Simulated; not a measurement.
# Se4ZnIn2, r2SCAN: a self-consistent calculation at fixed positions

Program: an electronic-structure code (development build), plane waves with its own PAW datasets. The cell is a known structure type with other elements put in, at an estimated volume. It was generated, and needn't be a real material.

## Input

Lengths are in Å, energies in eV and positions fractional. Keys for the starting density, mixing and convergence are left out.

```yaml
crystal:
  lattice:
    - [4.014938, 0.0, 0.0]
    - [-2.007469, 3.477041, 0.0]
    - [-2.007469, 1.159014, 12.88256]
  atoms:
    - { symbol: Se, position: [0.459, 0.541, 0.377] }
    - { symbol: Se, position: [0.294, 0.706, 0.882] }
    - { symbol: Se, position: [0.872, 0.128, 0.616] }
    - { symbol: Se, position: [0.04, 0.96, 0.12] }
    - { symbol: Zn, position: [0.396, 0.604, 0.188] }
    - { symbol: In, position: [0.166, 0.834, 0.498] }
    - { symbol: In, position: [0.937, 0.063, 0.811] }
kpoints:
  mp_grid: { grid: [5, 5, 2], shift: [0.5, 0.5, 0.5] }
magnetization:
  spin_polarized: false
scf:
  occupations: { method: fermi_dirac }
  lower_state_search: "off"
hamiltonian:
  pseudopotentials: { kind: paw }
  xc: r2scan
basis:
  ecutwfc: 500
```

## Result

- Free energy: -36466.1510 eV per cell, -5209.4501 eV per atom (its zero depends on the PAW datasets)
- Energy extrapolated to zero smearing: -36466.1442 eV per cell
- Valence electrons: 102
- k-points at the start of the run: 15
- Spin: not polarised

Electrons near each atom are the smooth valence density's integral over a sphere (radii in Å: Se 1.40, Zn 1.40, In 1.40). The spheres may overlap, only waves up to 11 Å⁻¹ are summed, and the values aren't ionic charges.

| Atom | Electrons |
|---|---|
| Se 1 | 15.01 |
| Se 2 | 15.17 |
| Se 3 | 15.12 |
| Se 4 | 15.04 |
| Zn 5 | 11.26 |
| In 6 | 11.29 |
| In 7 | 11.65 |

Long-wave Fourier components of the smooth valence density, as the integral over the cell of the density times exp(-iG·r), in electrons:

| h k l | d, Å | Re | Im |
|---|---|---|---|
| 0 0 1 | 12.883 | -3.27 | -0.15 |
| 0 0 2 | 6.441 | -0.38 | 0.25 |
| 0 0 3 | 4.294 | -27.1 | 0.79 |
| 0 1 0 | 3.463 | 9.91 | 18.4 |
| 1 0 0 | 3.463 | 9.91 | -18.4 |
| 1 -1 -1 | 3.463 | 9.91 | 18.4 |
| 0 1 1 | 3.422 | 14.2 | 25.4 |
| 1 0 -1 | 3.422 | 14.2 | -25.4 |
| 1 -1 0 | 3.422 | 14.2 | 25.4 |
| 1 0 1 | 3.272 | -5.97 | 8.36 |
| 1 -1 -2 | 3.272 | -5.97 | -8.36 |
| 0 1 -1 | 3.272 | -5.97 | -8.36 |
| 0 0 4 | 3.221 | -36.6 | -0.26 |
| 1 0 -2 | 3.171 | -8.82 | 17.3 |

This state isn't known to be the ground state.
